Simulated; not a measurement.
# Si4Tm4Cu4, PBE: a self-consistent calculation at fixed positions

Program: an electronic-structure code (development build), plane waves with its own PAW datasets. The cell is strained, with displaced atoms. It was generated, and needn't be a real material.

## Input

Lengths are in Å, energies in eV and positions fractional. Keys for the starting density, mixing and convergence are left out.

```yaml
crystal:
  lattice:
    - [6.395636, 3.412084, -0.250047]
    - [-2.18933, 3.511593, 0.088019]
    - [-0.293252, 0.007016, 7.214639]
  atoms:
    - { symbol: Si, position: [0.168257, 0.47933, 0.763847] }
    - { symbol: Si, position: [0.660492, 0.963492, 0.742017] }
    - { symbol: Si, position: [0.298247, 0.953778, 0.262881] }
    - { symbol: Si, position: [0.819242, 0.507367, 0.263252] }
    - { symbol: Tm, position: [0.990667, 0.01158, 0.990885] }
    - { symbol: Tm, position: [0.507171, 0.56087, 0.982239] }
    - { symbol: Tm, position: [0.036838, 0.049885, 0.542953] }
    - { symbol: Tm, position: [0.516798, 0.526839, 0.520594] }
    - { symbol: Cu, position: [0.183575, 0.515151, 0.233505] }
    - { symbol: Cu, position: [0.664552, 0.066074, 0.25826] }
    - { symbol: Cu, position: [0.341211, 0.049704, 0.734236] }
    - { symbol: Cu, position: [0.765886, 0.44736, 0.787778] }
kpoints:
  mp_grid: { grid: [3, 4, 3], shift: [0.0, 0.5, 0.5] }
magnetization:
  spin_polarized: false
scf:
  occupations: { method: fermi_dirac }
  lower_state_search: "off"
hamiltonian:
  pseudopotentials: { kind: paw }
  xc: pbe
basis:
  ecutwfc: 420
```

## Result

- Free energy: -80691.3328 eV per cell, -6724.2777 eV per atom (its zero depends on the PAW datasets)
- Energy extrapolated to zero smearing: -80690.5809 eV per cell
- Valence electrons: 184
- k-points at the start of the run: 18
- Spin: not polarised

Electrons near each atom are the smooth valence density's integral over a sphere (radii in Å: Si 1.40, Tm 1.40, Cu 1.40). The spheres may overlap, only waves up to 11 Å⁻¹ are summed, and the values aren't ionic charges.

| Atom | Electrons |
|---|---|
| Si 1 | 3.54 |
| Si 2 | 3.91 |
| Si 3 | 3.79 |
| Si 4 | 3.53 |
| Tm 5 | 20.97 |
| Tm 6 | 21.06 |
| Tm 7 | 21.05 |
| Tm 8 | 21.07 |
| Cu 9 | 18.92 |
| Cu 10 | 18.77 |
| Cu 11 | 18.94 |
| Cu 12 | 19.04 |

Long-wave Fourier components of the smooth valence density, as its integral over the cell times exp(-iG·r), in electrons:

| h k l | d, Å | Re | Im |
|---|---|---|---|
| 1 0 0 | 7.220 | -10.1 | 1.13 |
| 0 0 1 | 7.197 | 3.74 | 11.5 |
| 1 0 -1 | 5.277 | 6.15 | 11.9 |
| 1 0 1 | 4.935 | 1.25 | 2.38 |
| 0 1 0 | 4.126 | -0.74 | -11.5 |
| 1 -1 0 | 3.688 | 34.7 | 4.24 |
| 0 1 1 | 3.642 | 0.54 | 10.2 |
| 2 0 0 | 3.610 | 22.9 | -19.8 |
| 0 0 2 | 3.599 | -1.19 | -4.41 |
| 0 1 -1 | 3.521 | -10.9 | 4.04 |
| 1 1 0 | 3.486 | 45.6 | -16.3 |
| 1 -1 -1 | 3.378 | -45.1 | -14.8 |
| 2 0 -1 | 3.317 | 33.3 | 3.40 |
| 1 0 -2 | 3.311 | 21.6 | 5.31 |

This state isn't known to be the ground state.
